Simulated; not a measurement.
# Se8W6, a composed functional: a self-consistent calculation at fixed positions

Program: an electronic-structure code (development build), plane waves with its own PAW datasets. The cell is a known structure type with other elements put in, then strained and with its atoms displaced. It was generated, and needn't be a real material.

## Input

Lengths are in Å, energies in eV and positions fractional. Keys for the starting density, mixing and convergence are left out.

```yaml
crystal:
  lattice:
    - [-4.209926, 4.270664, 4.235337]
    - [4.209333, -4.171598, 4.135679]
    - [4.127016, 4.088689, -4.136272]
  atoms:
    - { symbol: Se, position: [0.161271, 0.16427, 0.159484] }
    - { symbol: Se, position: [0.831881, 0.504994, 0.005468] }
    - { symbol: Se, position: [0.504554, 0.006638, 0.338419] }
    - { symbol: Se, position: [0.009967, 0.836984, 0.509534] }
    - { symbol: Se, position: [0.346898, 0.503245, 0.015616] }
    - { symbol: Se, position: [0.650081, 0.654185, 0.661429] }
    - { symbol: Se, position: [0.987812, 0.323965, 0.496506] }
    - { symbol: Se, position: [0.502963, 0.011998, 0.843467] }
    - { symbol: W, position: [0.254105, 0.626341, 0.364565] }
    - { symbol: W, position: [0.367036, 0.249465, 0.626959] }
    - { symbol: W, position: [0.744335, 0.86535, 0.11912] }
    - { symbol: W, position: [0.116923, 0.740236, 0.861016] }
    - { symbol: W, position: [0.623969, 0.374591, 0.249745] }
    - { symbol: W, position: [0.880757, 0.14226, 0.751685] }
kpoints:
  mp_grid: { grid: [3, 3, 3], shift: [0.0, 0.0, 0.5] }
magnetization:
  spin_polarized: false
scf:
  occupations: { method: fermi_dirac }
  lower_state_search: "off"
hamiltonian:
  pseudopotentials: { kind: paw }
  xc: { exchange: { pbe: 0.76, b88: 0.24 }, correlation: pbe }
basis:
  ecutwfc: 420
```

## Result

- Free energy: -106121.2476 eV per cell, -7580.0891 eV per atom (its zero depends on the PAW datasets)
- Energy extrapolated to zero smearing: -106120.8806 eV per cell
- Valence electrons: 212
- k-points at the start of the run: 14
- Spin: not polarised

Electrons near each atom are the smooth valence density's integral over a sphere (radii in Å: Se 1.40, W 1.40). The spheres may overlap, only waves up to 11 Å⁻¹ are summed, and the values aren't ionic charges.

| Atom | Electrons |
|---|---|
| Se 1 | 14.98 |
| Se 2 | 15.01 |
| Se 3 | 14.99 |
| Se 4 | 15.00 |
| Se 5 | 15.04 |
| Se 6 | 14.99 |
| Se 7 | 15.02 |
| Se 8 | 14.99 |
| W 9 | 11.98 |
| W 10 | 11.97 |
| W 11 | 11.98 |
| W 12 | 11.97 |
| W 13 | 12.00 |
| W 14 | 11.98 |

Long-wave Fourier components of the smooth valence density, as its integral over the cell times exp(-iG·r), in electrons:

| h k l | d, Å | Re | Im |
|---|---|---|---|
| 1 0 0 | 5.985 | -1.69 | 0.69 |
| 1 -1 0 | 5.961 | 0.43 | -1.15 |
| 0 1 0 | 5.907 | -1.81 | -2.31 |
| 1 0 -1 | 5.905 | -1.51 | -1.02 |
| 0 1 -1 | 5.845 | -1.79 | -0.41 |
| 0 0 1 | 5.844 | 0.82 | -0.92 |
| 1 1 -1 | 4.185 | -4.35 | 0.95 |
| 1 -1 1 | 4.178 | 3.97 | -0.48 |
| 1 -1 -1 | 4.168 | -0.56 | 0.14 |
| 2 -1 0 | 3.461 | 14.6 | -0.22 |
| 2 0 -1 | 3.452 | -18.9 | -5.40 |
| 2 -1 -1 | 3.443 | 20.1 | 8.21 |
| 1 1 0 | 3.429 | -14.3 | 0.55 |
| 1 -2 0 | 3.416 | -21.5 | 1.02 |

This state isn't known to be the ground state.
